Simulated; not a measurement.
# Br6Rb4, PBE: a self-consistent calculation at fixed positions

Program: an electronic-structure code (development build), plane waves with its own PAW datasets. The cell is a known structure type with other elements put in, at an estimated volume. It was generated, and needn't be a real material.

## Input

Lengths are in Å, energies in eV and positions fractional. Keys for the starting density, mixing and convergence are left out.

```yaml
crystal:
  lattice:
    - [0.0, 4.181848, 0.0]
    - [8.618827, -2.090924, 0.0]
    - [-3.098935, 2.090924, -9.848404]
  atoms:
    - { symbol: Br, position: [0.9523, 0.6358, 0.7312] }
    - { symbol: Br, position: [0.0477, 0.3642, 0.2688] }
    - { symbol: Br, position: [0.7709, 0.6605, 0.1187] }
    - { symbol: Br, position: [0.2291, 0.3395, 0.8813] }
    - { symbol: Rb, position: [0.4172, 0.7867, 0.9523] }
    - { symbol: Rb, position: [0.5828, 0.2133, 0.0477] }
    - { symbol: Rb, position: [0.1333, 0.9807, 0.7141] }
    - { symbol: Rb, position: [0.8667, 0.0193, 0.2859] }
    - { symbol: Br, position: [0.6597, 0.8069, 0.4875] }
    - { symbol: Br, position: [0.3403, 0.1931, 0.5125] }
kpoints:
  mp_grid: { grid: [5, 3, 2], shift: [0.5, 0.0, 0.5] }
magnetization:
  spin_polarized: false
scf:
  occupations: { method: fermi_dirac }
  lower_state_search: "off"
hamiltonian:
  pseudopotentials: { kind: paw }
  xc: pbe
basis:
  ecutwfc: 420
```

## Result

- Free energy: -29776.4372 eV per cell, -2977.6437 eV per atom (its zero depends on the PAW datasets)
- Energy extrapolated to zero smearing: -29776.2340 eV per cell
- Valence electrons: 78
- k-points at the start of the run: 15
- Spin: not polarised

Electrons near each atom are the smooth valence density's integral over a sphere (radii in Å: Br 1.40, Rb 1.40). The spheres may overlap, only waves up to 11 Å⁻¹ are summed, and the values aren't ionic charges.

| Atom | Electrons |
|---|---|
| Br 1 | 6.02 |
| Br 2 | 6.02 |
| Br 3 | 6.04 |
| Br 4 | 6.04 |
| Rb 5 | 7.52 |
| Rb 6 | 7.52 |
| Rb 7 | 7.53 |
| Rb 8 | 7.53 |
| Br 9 | 5.96 |
| Br 10 | 5.96 |

Long-wave Fourier components of the smooth valence density, as its integral over the cell times exp(-iG·r), in electrons:

| h k l | d, Å | Re | Im |
|---|---|---|---|
| 0 0 1 | 9.848 | 6.78 | 0.00 |
| 0 1 0 | 8.221 | 8.22 | 0.00 |
| 0 1 -1 | 7.518 | -0.94 | 0.00 |
| 0 1 1 | 5.545 | -14.2 | 0.00 |
| 0 1 -2 | 4.926 | -2.05 | 0.00 |
| 0 0 2 | 4.924 | -0.06 | 0.00 |
| 0 2 -1 | 4.277 | -8.34 | 0.00 |
| 0 2 0 | 4.111 | -11.3 | 0.00 |
| 1 0 0 | 4.029 | 2.77 | 0.00 |
| 1 -1 1 | 4.029 | 2.77 | 0.00 |
| 1 0 1 | 3.913 | 7.05 | 0.00 |
| 1 -1 0 | 3.913 | 7.05 | 0.00 |
| 0 2 -2 | 3.759 | -10.7 | 0.00 |
| 0 1 2 | 3.756 | 1.97 | 0.00 |

This state isn't known to be the ground state.
